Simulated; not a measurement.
# In2LiRu, a composed functional: a self-consistent calculation at fixed positions

Program: an electronic-structure code (development build), plane waves with its own PAW datasets. The cell is strained, with displaced atoms. It was generated, and needn't be a real material.

## Input

Lengths are in Å, energies in eV and positions fractional. Keys for the starting density, mixing and convergence are left out.

```yaml
crystal:
  lattice:
    - [0.047855, 3.1938, 3.221061]
    - [3.298712, -0.005554, 3.274471]
    - [3.257869, 3.206366, 0.03529]
  atoms:
    - { symbol: In, position: [0.217299, 0.231098, 0.290729] }
    - { symbol: In, position: [0.719014, 0.790041, 0.719591] }
    - { symbol: Li, position: [0.959143, 0.042431, 0.014982] }
    - { symbol: Ru, position: [0.437527, 0.534393, 0.504851] }
kpoints:
  mp_grid: { grid: [3, 3, 3], shift: [0, 0, 0] }
magnetization:
  spin_polarized: false
scf:
  occupations: { method: fermi_dirac, width: 0.0723 }
hamiltonian:
  pseudopotentials: { kind: paw }
  xc:
    exchange: hjs_pbesol
    correlation: pbesol
    exx: { coeff: 0.198, omega: 0.254 }
basis:
  ecutwfc: 420
```

## Result

The hybrid ran on the mesh above. Its free energy and density were then corrected to a 5×5×5 mesh, by adding the change that a PBEsol run showed between the two meshes.

- Free energy: -17123.3049 eV per cell, -4280.8262 eV per atom (its zero depends on the PAW datasets)
- Valence electrons: 45
- k-points at the start of the run: 14
- Spin: not polarised

Electrons near each atom are the smooth valence density's integral over a sphere (radii in Å: In 1.40, Li 1.40, Ru 1.40). The spheres may overlap, only waves up to 11 Å⁻¹ are summed, and the values aren't ionic charges.

| Atom | Electrons |
|---|---|
| In 1 | 11.62 |
| In 2 | 11.62 |
| Li 3 | 2.94 |
| Ru 4 | 15.22 |

Long-wave Fourier components of the smooth valence density, as its integral over the cell times exp(-iG·r), in electrons:

| h k l | d, Å | Re | Im |
|---|---|---|---|
| 0 1 0 | 3.766 | -5.99 | 1.73 |
| 1 1 1 | 3.757 | -8.76 | -1.87 |
| 0 0 1 | 3.704 | -13.3 | 0.28 |
| 1 0 0 | 3.685 | -8.44 | -3.86 |
| 0 1 1 | 3.253 | -4.14 | -1.67 |
| 1 1 0 | 3.229 | -3.50 | -0.30 |
| 1 0 1 | 3.203 | -3.84 | 1.38 |
| 1 2 1 | 2.324 | 20.0 | -0.69 |
| 1 1 2 | 2.285 | 19.5 | 1.26 |
| 0 1 -1 | 2.280 | 18.8 | -1.92 |
| 1 -1 0 | 2.280 | 17.8 | 7.71 |
| 2 1 1 | 2.268 | 18.2 | 7.13 |
| 1 0 -1 | 2.261 | 18.4 | 5.90 |
| 1 2 2 | 1.973 | -4.94 | -0.07 |

This state isn't known to be the ground state.
